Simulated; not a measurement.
# Se4Ga2, a composed functional: a self-consistent calculation at fixed positions

Program: an electronic-structure code (development build), plane waves with its own PAW datasets. The cell is a crystal's, with a point defect. It was generated, and needn't be a real material.

## Input

Lengths are in Å, energies in eV and positions fractional. Keys for the starting density, mixing and convergence are left out.

```yaml
crystal:
  lattice:
    - [-0.059795, 5.851795, 0.02936]
    - [5.892877, -0.059795, -0.194271]
    - [3.100681, 2.868171, -5.608013]
  atoms:
    - { symbol: Se, position: [0.380279, 0.391074, 0.722336] }
    - { symbol: Se, position: [0.626074, 0.207552, 0.199915] }
    - { symbol: Se, position: [0.854697, 0.868996, 0.752651] }
    - { symbol: Se, position: [0.110068, 0.62134, 0.237842] }
    - { symbol: Ga, position: [0.733403, 0.25836, 0.500815] }
    - { symbol: Ga, position: [0.943184, 0.010469, 0.012559] }
kpoints:
  mp_grid: { grid: [4, 4, 3], shift: [0.0, 0.0, 0.0] }
magnetization:
  spin_polarized: false
scf:
  occupations: { method: fermi_dirac }
  lower_state_search: "off"
hamiltonian:
  pseudopotentials: { kind: paw }
  xc: { exchange: { b88: 0.19, rpw86: 0.81 }, correlation: pbe }
basis:
  ecutwfc: 420
```

## Result

- Free energy: -29613.8238 eV per cell, -4935.6373 eV per atom (its zero depends on the PAW datasets)
- Energy extrapolated to zero smearing: -29613.7173 eV per cell
- Valence electrons: 90
- k-points at the start of the run: 26
- Spin: not polarised

Electrons near each atom are the smooth valence density's integral over a sphere (radii in Å: Se 1.40, Ga 1.40). The spheres may overlap, only waves up to 11 Å⁻¹ are summed, and the values aren't ionic charges.

| Atom | Electrons |
|---|---|
| Se 1 | 14.82 |
| Se 2 | 14.81 |
| Se 3 | 14.82 |
| Se 4 | 14.83 |
| Ga 5 | 12.07 |
| Ga 6 | 11.88 |

Long-wave Fourier components of the smooth valence density, as its integral over the cell times exp(-iG·r), in electrons:

| h k l | d, Å | Re | Im |
|---|---|---|---|
| 0 0 1 | 5.516 | 3.16 | -0.29 |
| 0 1 1 | 5.339 | 9.40 | 13.2 |
| 1 0 0 | 5.188 | 8.55 | 17.4 |
| 1 0 1 | 5.150 | 10.4 | -6.72 |
| 0 1 0 | 5.054 | 2.82 | -14.1 |
| 1 -1 0 | 4.190 | 0.76 | -2.56 |
| 1 1 1 | 4.108 | -0.64 | -0.89 |
| 1 -1 -1 | 3.426 | 20.2 | -40.4 |
| 1 1 2 | 3.359 | 27.3 | -43.9 |
| 1 -1 1 | 3.254 | 4.56 | 46.1 |
| 1 1 0 | 3.233 | 22.4 | 46.7 |
| 0 1 2 | 3.215 | 6.69 | -9.05 |
| 1 0 -1 | 3.126 | 9.89 | 0.53 |
| 1 0 2 | 3.101 | 7.45 | 16.1 |

This state isn't known to be the ground state.
